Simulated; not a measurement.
# CrSe2Li, a composed functional +U: a self-consistent calculation at fixed positions

Program: an electronic-structure code (development build), plane waves with its own PAW datasets. The cell is a known structure type with other elements put in, then strained and with its atoms displaced. It was generated, and needn't be a real material.

## Input

Lengths are in Å, energies in eV and positions fractional. Keys for the starting density, mixing and convergence are left out.

```yaml
crystal:
  lattice:
    - [1.826626, 3.151111, 0.011506]
    - [-1.819168, 3.146805, -0.043138]
    - [0.095185, -0.031812, 6.466365]
  atoms:
    - { symbol: Cr, position: [0.001857, 0.953377, 0.994094] }
    - { symbol: Se, position: [0.282368, 0.305887, 0.215139] }
    - { symbol: Se, position: [0.626241, 0.667702, 0.757165] }
    - { symbol: Li, position: [0.060568, 0.014532, 0.506792] }
kpoints:
  mp_grid: { grid: [6, 6, 3], shift: [0.5, 0.5, 0.0] }
magnetization:
  spin_polarized: false
scf:
  occupations: { method: fermi_dirac, width: 0.0336 }
  lower_state_search: "off"
hamiltonian:
  pseudopotentials: { kind: paw }
  xc: { exchange: { slater: 0.16, b88: 0.84 }, correlation: pbe }
  hubbard: { projectors: atomic, sites: [{ species: Cr, l: d, u_eff: 5.66 }] }
basis:
  ecutwfc: 420
```

## Result

- Free energy: -14487.8874 eV per cell, -3621.9719 eV per atom (its zero depends on the PAW datasets)
- Energy extrapolated to zero smearing: -14487.8817 eV per cell
- Valence electrons: 49
- k-points at the start of the run: 54
- Spin: not polarised

Electrons near each atom are the smooth valence density's integral over a sphere (radii in Å: Cr 1.40, Se 1.40, Li 1.40). The spheres may overlap, only waves up to 11 Å⁻¹ are summed, and the values aren't ionic charges.

| Atom | Electrons |
|---|---|
| Cr 1 | 13.27 |
| Se 2 | 15.10 |
| Se 3 | 15.10 |
| Li 4 | 2.76 |

Eigenvalues of the Hubbard occupation matrices (for one spin):

- Cr 1 3d: 0.11 0.33 0.56 0.87 0.97

Long-wave Fourier components of the smooth valence density, as its integral over the cell times exp(-iG·r), in electrons:

| h k l | d, Å | Re | Im |
|---|---|---|---|
| 0 0 1 | 6.464 | 13.9 | 0.92 |
| 0 0 2 | 3.232 | -10.1 | -3.28 |
| 1 0 0 | 3.158 | 1.26 | -3.86 |
| 0 1 0 | 3.151 | 1.70 | 1.83 |
| 1 1 0 | 3.149 | -1.66 | -3.11 |
| 0 1 -1 | 2.867 | 24.9 | 2.34 |
| 1 0 1 | 2.861 | -10.9 | -6.28 |
| 1 1 -1 | 2.842 | -10.4 | -2.17 |
| 1 1 1 | 2.820 | 20.3 | 10.3 |
| 1 0 -1 | 2.814 | 23.9 | 3.53 |
| 0 1 1 | 2.799 | -12.9 | -0.21 |
| 0 1 -2 | 2.292 | 20.3 | 0.64 |
| 1 0 2 | 2.283 | 12.5 | 1.48 |
| 1 1 -2 | 2.267 | 15.2 | 2.23 |

A later search on this cell and these settings reached a state 23 meV per atom lower, so the state above isn't the ground state.
